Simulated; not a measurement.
# Lu2Pd3F7, r2SCAN: a self-consistent calculation at fixed positions

Program: an electronic-structure code (development build), plane waves with its own PAW datasets. The cell is a known structure type with other elements put in, at an estimated volume. It was generated, and needn't be a real material.

## Input

Lengths are in Å, energies in eV and positions fractional. Keys for the starting density, mixing and convergence are left out.

```yaml
crystal:
  lattice:
    - [0.0, 3.741174, 0.0]
    - [3.741174, 0.0, 0.0]
    - [1.870587, 1.870587, -9.769592]
  atoms:
    - { symbol: Lu, position: [0.094, 0.094, 0.812] }
    - { symbol: Lu, position: [0.906, 0.906, 0.188] }
    - { symbol: Pd, position: [0.5, 0.5, 0.0] }
    - { symbol: F, position: [0.0, 0.0, 0.0] }
    - { symbol: F, position: [0.188, 0.188, 0.624] }
    - { symbol: F, position: [0.812, 0.812, 0.376] }
    - { symbol: Pd, position: [0.312, 0.312, 0.376] }
    - { symbol: Pd, position: [0.688, 0.688, 0.624] }
    - { symbol: F, position: [0.594, 0.094, 0.812] }
    - { symbol: F, position: [0.094, 0.594, 0.812] }
    - { symbol: F, position: [0.406, 0.906, 0.188] }
    - { symbol: F, position: [0.906, 0.406, 0.188] }
kpoints:
  mp_grid: { grid: [5, 5, 2], shift: [0.5, 0.5, 0.0] }
magnetization:
  spin_polarized: false
scf:
  occupations: { method: fermi_dirac }
  lower_state_search: "off"
hamiltonian:
  pseudopotentials: { kind: paw }
  xc: r2scan
basis:
  ecutwfc: 500
```

## Result

- Free energy: -56110.0370 eV per cell, -4675.8364 eV per atom (its zero depends on the PAW datasets)
- Energy extrapolated to zero smearing: -56109.8853 eV per cell
- Valence electrons: 153
- k-points at the start of the run: 18
- Spin: not polarised

Electrons near each atom are the smooth valence density's integral over a sphere (radii in Å: Lu 1.40, Pd 1.40, F 0.96). The spheres may overlap, only waves up to 11 Å⁻¹ are summed, and the values aren't ionic charges.

| Atom | Electrons |
|---|---|
| Lu 1 | 25.30 |
| Lu 2 | 25.30 |
| Pd 3 | 17.28 |
| F 4 | 7.04 |
| F 5 | 6.84 |
| F 6 | 6.84 |
| Pd 7 | 17.03 |
| Pd 8 | 17.03 |
| F 9 | 6.99 |
| F 10 | 6.99 |
| F 11 | 6.99 |
| F 12 | 6.99 |

Long-wave Fourier components of the smooth valence density, as its integral over the cell times exp(-iG·r), in electrons:

| h k l | d, Å | Re | Im |
|---|---|---|---|
| 0 0 1 | 9.770 | 18.3 | 0.00 |
| 0 0 2 | 4.885 | -26.2 | 0.00 |
| 0 1 0 | 3.674 | 18.7 | 0.00 |
| 0 1 1 | 3.674 | 18.7 | 0.00 |
| 1 0 0 | 3.674 | 18.7 | 0.00 |
| 1 0 1 | 3.674 | 18.7 | 0.00 |
| 0 0 3 | 3.256 | -10.7 | 0.00 |
| 0 1 2 | 3.244 | -1.64 | 0.00 |
| 0 1 -1 | 3.244 | -1.64 | 0.00 |
| 1 0 2 | 3.244 | -1.64 | 0.00 |
| 1 0 -1 | 3.244 | -1.64 | 0.00 |
| 0 1 3 | 2.702 | -48.1 | 0.00 |
| 0 1 -2 | 2.702 | -48.1 | 0.00 |
| 1 0 3 | 2.702 | -48.1 | 0.00 |

This state isn't known to be the ground state.
